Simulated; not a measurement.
# O6PtNa2H6, PBE: a self-consistent calculation at fixed positions

Program: an electronic-structure code (development build), plane waves with its own PAW datasets. The cell is strained, with displaced atoms. It was generated, and needn't be a real material.

## Input

Lengths are in Å, energies in eV and positions fractional. Keys for the starting density, mixing and convergence are left out.

```yaml
crystal:
  lattice:
    - [2.859624, 5.04696, 0.003135]
    - [-2.963337, 5.106839, -0.00839]
    - [0.009398, -0.002474, 4.920137]
  atoms:
    - { symbol: O, position: [0.28219, 0.744523, 0.237828] }
    - { symbol: O, position: [0.969431, 0.305279, 0.243323] }
    - { symbol: O, position: [0.733171, 0.97248, 0.251308] }
    - { symbol: O, position: [0.70766, 0.277442, 0.757283] }
    - { symbol: O, position: [0.023593, 0.688431, 0.749641] }
    - { symbol: O, position: [0.283489, 0.009287, 0.739539] }
    - { symbol: Pt, position: [0.987084, 0.00994, 0.989137] }
    - { symbol: Na, position: [0.336639, 0.335754, 0.011893] }
    - { symbol: Na, position: [0.684012, 0.653616, 0.986885] }
    - { symbol: H, position: [0.35457, 0.796057, 0.400255] }
    - { symbol: H, position: [0.845052, 0.352208, 0.397057] }
    - { symbol: H, position: [0.807185, 0.858696, 0.417881] }
    - { symbol: H, position: [0.653676, 0.216006, 0.576966] }
    - { symbol: H, position: [0.155637, 0.642337, 0.597548] }
    - { symbol: H, position: [0.207393, 0.143851, 0.592209] }
kpoints:
  mp_grid: { grid: [4, 4, 4], shift: [0.0, 0.0, 0.0] }
magnetization:
  spin_polarized: false
scf:
  occupations: { method: fermi_dirac }
  lower_state_search: "off"
hamiltonian:
  pseudopotentials: { kind: paw }
  xc: pbe
basis:
  ecutwfc: 420
```

## Result

- Free energy: -18996.3776 eV per cell, -1266.4252 eV per atom (its zero depends on the PAW datasets)
- Energy extrapolated to zero smearing: -18996.3775 eV per cell
- Valence electrons: 78
- k-points at the start of the run: 36
- Spin: not polarised

Electrons near each atom are the smooth valence density's integral over a sphere (radii in Å: O 0.95, Pt 1.40, Na 1.40, H 0.66). The spheres may overlap, only waves up to 11 Å⁻¹ are summed, and the values aren't ionic charges.

| Atom | Electrons |
|---|---|
| O 1 | 5.79 |
| O 2 | 5.79 |
| O 3 | 5.78 |
| O 4 | 5.79 |
| O 5 | 5.76 |
| O 6 | 5.76 |
| Pt 7 | 17.17 |
| Na 8 | 8.35 |
| Na 9 | 8.41 |
| H 10 | 0.93 |
| H 11 | 1.02 |
| H 12 | 0.95 |
| H 13 | 0.84 |
| H 14 | 0.97 |
| H 15 | 0.98 |

Long-wave Fourier components of the smooth valence density, as its integral over the cell times exp(-iG·r), in electrons:

| h k l | d, Å | Re | Im |
|---|---|---|---|
| 0 1 0 | 5.096 | 12.4 | -0.56 |
| 1 1 0 | 5.076 | 13.2 | -0.03 |
| 1 0 0 | 5.006 | 14.3 | 1.87 |
| 0 0 1 | 4.920 | 26.8 | 0.96 |
| 0 1 -1 | 3.546 | 2.16 | -0.95 |
| 1 1 -1 | 3.535 | 6.41 | 0.02 |
| 0 1 1 | 3.533 | 4.88 | -1.07 |
| 1 1 1 | 3.531 | 4.13 | 0.80 |
| 1 0 1 | 3.514 | 6.64 | 1.64 |
| 1 0 -1 | 3.504 | 3.83 | 1.41 |
| 1 2 0 | 2.952 | 12.0 | -1.18 |
| 1 -1 0 | 2.911 | 9.07 | -0.64 |
| 2 1 0 | 2.900 | 11.0 | 0.30 |
| 0 2 0 | 2.548 | -3.17 | 0.26 |

This state isn't known to be the ground state.
